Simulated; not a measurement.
# NiO3Ca2, a composed functional: a self-consistent calculation at fixed positions

Program: an electronic-structure code (development build), plane waves with its own PAW datasets. The cell is a known structure type with other elements put in, then strained and with its atoms displaced. It was generated, and needn't be a real material.

## Input

Lengths are in Å, energies in eV and positions fractional. Keys for the starting density, mixing and convergence are left out.

```yaml
crystal:
  lattice:
    - [2.393849, 2.259155, -0.014626]
    - [2.3685, -2.232273, -0.010137]
    - [1.567633, 0.019109, -10.714748]
  atoms:
    - { symbol: Ni, position: [0.776148, 0.749588, 0.493152], spin: 2.0 }
    - { symbol: O, position: [0.191312, 0.135878, 0.499396] }
    - { symbol: O, position: [0.89762, 0.816956, 0.312088] }
    - { symbol: Ca, position: [0.304144, 0.306011, 0.280907] }
    - { symbol: Ca, position: [0.245643, 0.152283, 0.720408] }
    - { symbol: O, position: [0.720466, 0.721102, 0.675883] }
kpoints:
  mp_grid: { grid: [6, 6, 2], shift: [0, 0, 0] }
magnetization:
  spin_polarized: true
scf:
  occupations: { method: fermi_dirac, width: 0.0247 }
hamiltonian:
  pseudopotentials: { kind: paw }
  xc:
    exchange: pbe
    correlation: pbe
    exx: [{ coeff: 0.235, omega: 1.068 }, { coeff: 0.039 }]
basis:
  ecutwfc: 420
```

## Result

- Free energy: -11178.0309 eV per cell, -1863.0051 eV per atom (its zero depends on the PAW datasets)
- Energy extrapolated to zero smearing: -11178.0296 eV per cell
- Valence electrons: 56
- k-points at the start of the run: 40
- Spin: collinear
- Total spin moment of the cell: about 1.8 μB

Electrons near each atom are the smooth valence density's integral over a sphere (radii in Å: Ni 1.38, O 0.95, Ca 1.40). The spheres may overlap, only waves up to 11 Å⁻¹ are summed, and the values aren't ionic charges. The spin moments are the program's own, from other spheres that don't overlap.

| Atom | Electrons | Spin moment, μB |
|---|---|---|
| Ni 1 | 17.68 | 1.50 |
| O 2 | 5.63 | 0.16 |
| O 3 | 5.74 | 0.01 |
| Ca 4 | 8.82 | 0.00 |
| Ca 5 | 8.68 | 0.00 |
| O 6 | 5.71 | 0.00 |

Long-wave Fourier components of the smooth valence density, as its integral over the cell times exp(-iG·r), in electrons:

| h k l | d, Å | Re | Im |
|---|---|---|---|
| 0 0 1 | 10.706 | -32.0 | -0.95 |
| 0 0 2 | 5.353 | -0.58 | 0.97 |
| 0 0 3 | 3.569 | -2.51 | -0.90 |
| 1 0 0 | 3.268 | 5.16 | 5.25 |
| 0 1 0 | 3.232 | 5.59 | 8.93 |
| 1 0 1 | 3.222 | -5.36 | -12.6 |
| 0 1 1 | 3.185 | -3.96 | -9.22 |
| 1 0 -1 | 3.037 | -3.90 | -7.65 |
| 0 1 -1 | 3.011 | -3.29 | -14.3 |
| 1 0 2 | 2.930 | 3.80 | 16.9 |
| 0 1 2 | 2.900 | 0.76 | 13.2 |
| 0 0 4 | 2.677 | 23.2 | 1.96 |
| 1 0 -2 | 2.667 | 2.64 | 11.1 |
| 0 1 -2 | 2.651 | 0.98 | 12.5 |

This state isn't known to be the ground state.
